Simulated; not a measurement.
# Se2Pr2F2, PBE: a self-consistent calculation at fixed positions

Program: an electronic-structure code (development build), plane waves with its own PAW datasets. The cell is a known structure type with other elements put in, then strained and with its atoms displaced. It was generated, and needn't be a real material.

## Input

Lengths are in Å, energies in eV and positions fractional. Keys for the starting density, mixing and convergence are left out.

```yaml
crystal:
  lattice:
    - [4.034561, 0.035534, -0.000355]
    - [0.035534, 4.094082, 0.018769]
    - [-0.000621, 0.032837, 7.106163]
  atoms:
    - { symbol: Se, position: [0.360905, 0.282541, 0.651855] }
    - { symbol: Se, position: [0.776428, 0.735107, 0.378863] }
    - { symbol: Pr, position: [0.239777, 0.302099, 0.230133] }
    - { symbol: Pr, position: [0.732035, 0.762272, 0.762301] }
    - { symbol: F, position: [0.757162, 0.26068, 0.998362] }
    - { symbol: F, position: [0.249987, 0.771818, 0.0376] }
kpoints:
  mp_grid: { grid: [5, 5, 3], shift: [0.5, 0.5, 0.5] }
magnetization:
  spin_polarized: false
scf:
  occupations: { method: gaussian, width: 0.0481 }
  lower_state_search: "off"
hamiltonian:
  pseudopotentials: { kind: paw }
  xc: pbe
basis:
  ecutwfc: 420
```

## Result

- Free energy: -26432.4397 eV per cell, -4405.4066 eV per atom (its zero depends on the PAW datasets)
- Energy extrapolated to zero smearing: -26432.4033 eV per cell
- Valence electrons: 72
- k-points at the start of the run: 38
- Spin: not polarised

Electrons near each atom are the smooth valence density's integral over a sphere (radii in Å: Se 1.40, Pr 1.40, F 0.96). The spheres may overlap, only waves up to 11 Å⁻¹ are summed, and the values aren't ionic charges.

| Atom | Electrons |
|---|---|
| Se 1 | 15.25 |
| Se 2 | 15.20 |
| Pr 3 | 10.36 |
| Pr 4 | 10.49 |
| F 5 | 6.69 |
| F 6 | 6.70 |

Long-wave Fourier components of the smooth valence density, as the integral over the cell of the density times exp(-iG·r), in electrons:

| h k l | d, Å | Re | Im |
|---|---|---|---|
| 0 0 1 | 7.106 | -3.97 | 0.42 |
| 0 1 0 | 4.093 | -5.35 | 0.58 |
| 1 0 0 | 4.034 | -6.23 | 2.82 |
| 0 1 1 | 3.561 | 8.49 | -1.06 |
| 0 0 2 | 3.553 | -5.85 | -2.56 |
| 0 1 -1 | 3.533 | -3.70 | -3.69 |
| 1 0 -1 | 3.509 | 2.51 | 5.50 |
| 1 0 1 | 3.508 | 4.04 | -12.4 |
| 1 1 0 | 2.899 | -17.1 | 9.01 |
| 1 -1 0 | 2.849 | 18.8 | -5.59 |
| 0 1 2 | 2.696 | -16.7 | 3.95 |
| 1 1 1 | 2.690 | 15.4 | -5.71 |
| 1 1 -1 | 2.678 | 24.8 | -6.74 |
| 0 1 -2 | 2.671 | 20.7 | 1.80 |

This state isn't known to be the ground state. Spin polarisation was switched off, and a magnetic state may lie much lower.
